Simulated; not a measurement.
# NaBr6YCs2, PBE: a self-consistent calculation at fixed positions

Program: an electronic-structure code (development build), plane waves with its own PAW datasets. The cell is strained, with displaced atoms. It was generated, and needn't be a real material.

## Input

Lengths are in Å, energies in eV and positions fractional. Keys for the starting density, mixing and convergence are left out.

```yaml
crystal:
  lattice:
    - [-0.092834, 5.684311, 5.549846]
    - [5.544358, -0.116022, 5.573034]
    - [5.618642, 5.781783, -0.190306]
  atoms:
    - { symbol: Na, position: [0.495497, 0.490398, 0.507075] }
    - { symbol: Br, position: [0.706639, 0.265961, 0.281343] }
    - { symbol: Br, position: [0.248451, 0.770947, 0.235862] }
    - { symbol: Br, position: [0.227843, 0.783754, 0.743459] }
    - { symbol: Br, position: [0.714674, 0.273267, 0.743799] }
    - { symbol: Br, position: [0.263198, 0.222565, 0.771232] }
    - { symbol: Br, position: [0.749057, 0.723298, 0.260865] }
    - { symbol: "Y", position: [0.967611, 0.022065, 0.980415] }
    - { symbol: Cs, position: [0.260858, 0.228464, 0.241236] }
    - { symbol: Cs, position: [0.778602, 0.73898, 0.741524] }
kpoints:
  mp_grid: { grid: [3, 3, 3], shift: [0.0, 0.5, 0.5] }
magnetization:
  spin_polarized: false
scf:
  occupations: { method: fermi_dirac }
  lower_state_search: "off"
hamiltonian:
  pseudopotentials: { kind: paw }
  xc: pbe
basis:
  ecutwfc: 420
```

## Result

- Free energy: -33393.3934 eV per cell, -3339.3393 eV per atom (its zero depends on the PAW datasets)
- Energy extrapolated to zero smearing: -33393.3934 eV per cell
- Valence electrons: 80
- k-points at the start of the run: 14
- Spin: not polarised

Electrons near each atom are the smooth valence density's integral over a sphere (radii in Å: Na 1.40, Br 1.40, Y 1.40, Cs 1.40). The spheres may overlap, only waves up to 11 Å⁻¹ are summed, and the values aren't ionic charges.

| Atom | Electrons |
|---|---|
| Na 1 | 8.41 |
| Br 2 | 6.10 |
| Br 3 | 6.07 |
| Br 4 | 6.13 |
| Br 5 | 6.12 |
| Br 6 | 6.11 |
| Br 7 | 6.09 |
| Y 8 | 8.68 |
| Cs 9 | 6.67 |
| Cs 10 | 6.67 |

Long-wave Fourier components of the smooth valence density, as its integral over the cell times exp(-iG·r), in electrons:

| h k l | d, Å | Re | Im |
|---|---|---|---|
| 0 0 1 | 6.710 | -0.03 | 1.39 |
| 0 1 0 | 6.591 | 1.70 | -1.71 |
| 1 0 0 | 6.561 | -1.26 | 1.13 |
| 1 1 1 | 6.417 | -2.40 | 1.06 |
| 1 0 1 | 5.788 | 14.4 | 1.31 |
| 1 1 0 | 5.652 | 14.8 | 0.34 |
| 0 1 1 | 5.626 | 15.2 | 0.60 |
| 0 1 -1 | 4.121 | 14.9 | -1.83 |
| 1 0 -1 | 4.048 | 14.9 | -3.21 |
| 1 -1 0 | 4.043 | 14.8 | -7.26 |
| 1 1 2 | 4.026 | 14.3 | 2.34 |
| 2 1 1 | 3.970 | 14.0 | 2.51 |
| 1 2 1 | 3.929 | 14.6 | 1.37 |
| 1 0 2 | 3.516 | -2.12 | 2.91 |

This state isn't known to be the ground state.
